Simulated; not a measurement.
# Be6La2, r2SCAN: a self-consistent calculation at fixed positions

Program: an electronic-structure code (development build), plane waves with its own PAW datasets. The cell is a known structure type with other elements put in, then strained and with its atoms displaced. It was generated, and needn't be a real material.

## Input

Lengths are in Å, energies in eV and positions fractional. Keys for the starting density, mixing and convergence are left out.

```yaml
crystal:
  lattice:
    - [3.019412, 4.610331, -0.053386]
    - [2.890668, -4.528613, 0.13797]
    - [-0.058929, 0.084619, -4.159235]
  atoms:
    - { symbol: Be, position: [0.272718, 0.102964, 0.729669] }
    - { symbol: Be, position: [0.674818, 0.890419, 0.213369] }
    - { symbol: Be, position: [0.117062, 0.320755, 0.261887] }
    - { symbol: Be, position: [0.879338, 0.681415, 0.749036] }
    - { symbol: Be, position: [0.808429, 0.163466, 0.758075] }
    - { symbol: Be, position: [0.143491, 0.794907, 0.218694] }
    - { symbol: La, position: [0.351566, 0.61541, 0.76248] }
    - { symbol: La, position: [0.606991, 0.349221, 0.231552] }
kpoints:
  mp_grid: { grid: [4, 4, 4], shift: [0.5, 0.0, 0.0] }
magnetization:
  spin_polarized: false
scf:
  occupations: { method: fermi_dirac }
  lower_state_search: "off"
hamiltonian:
  pseudopotentials: { kind: paw }
  xc: r2scan
basis:
  ecutwfc: 500
```

## Result

- Free energy: -13083.3951 eV per cell, -1635.4244 eV per atom (its zero depends on the PAW datasets)
- Energy extrapolated to zero smearing: -13083.3249 eV per cell
- Valence electrons: 34
- k-points at the start of the run: 32
- Spin: not polarised

Electrons near each atom are the smooth valence density's integral over a sphere (radii in Å: Be 1.31, La 1.40). The spheres may overlap, only waves up to 11 Å⁻¹ are summed, and the values aren't ionic charges.

| Atom | Electrons |
|---|---|
| Be 1 | 1.85 |
| Be 2 | 1.86 |
| Be 3 | 1.90 |
| Be 4 | 1.84 |
| Be 5 | 1.78 |
| Be 6 | 1.81 |
| La 7 | 8.68 |
| La 8 | 8.63 |

Long-wave Fourier components of the smooth valence density, as its integral over the cell times exp(-iG·r), in electrons:

| h k l | d, Å | Re | Im |
|---|---|---|---|
| 1 0 0 | 5.026 | -7.88 | -1.28 |
| 0 1 0 | 4.895 | -7.83 | -0.91 |
| 1 -1 0 | 4.565 | -0.93 | 0.09 |
| 0 0 1 | 4.155 | 1.55 | 0.07 |
| 0 1 -1 | 3.244 | 5.44 | 0.68 |
| 1 0 -1 | 3.205 | -6.14 | -0.58 |
| 1 0 1 | 3.199 | 4.91 | 1.09 |
| 1 -1 1 | 3.139 | -7.39 | -0.07 |
| 0 1 1 | 3.097 | -5.86 | -0.38 |
| 1 -1 -1 | 3.011 | 6.55 | -0.06 |
| 1 1 0 | 2.953 | 6.66 | 2.04 |
| 2 -1 0 | 2.738 | 4.18 | 0.33 |
| 1 -2 0 | 2.674 | 4.15 | -0.26 |
| 2 0 0 | 2.513 | -0.90 | -0.31 |

This state isn't known to be the ground state.
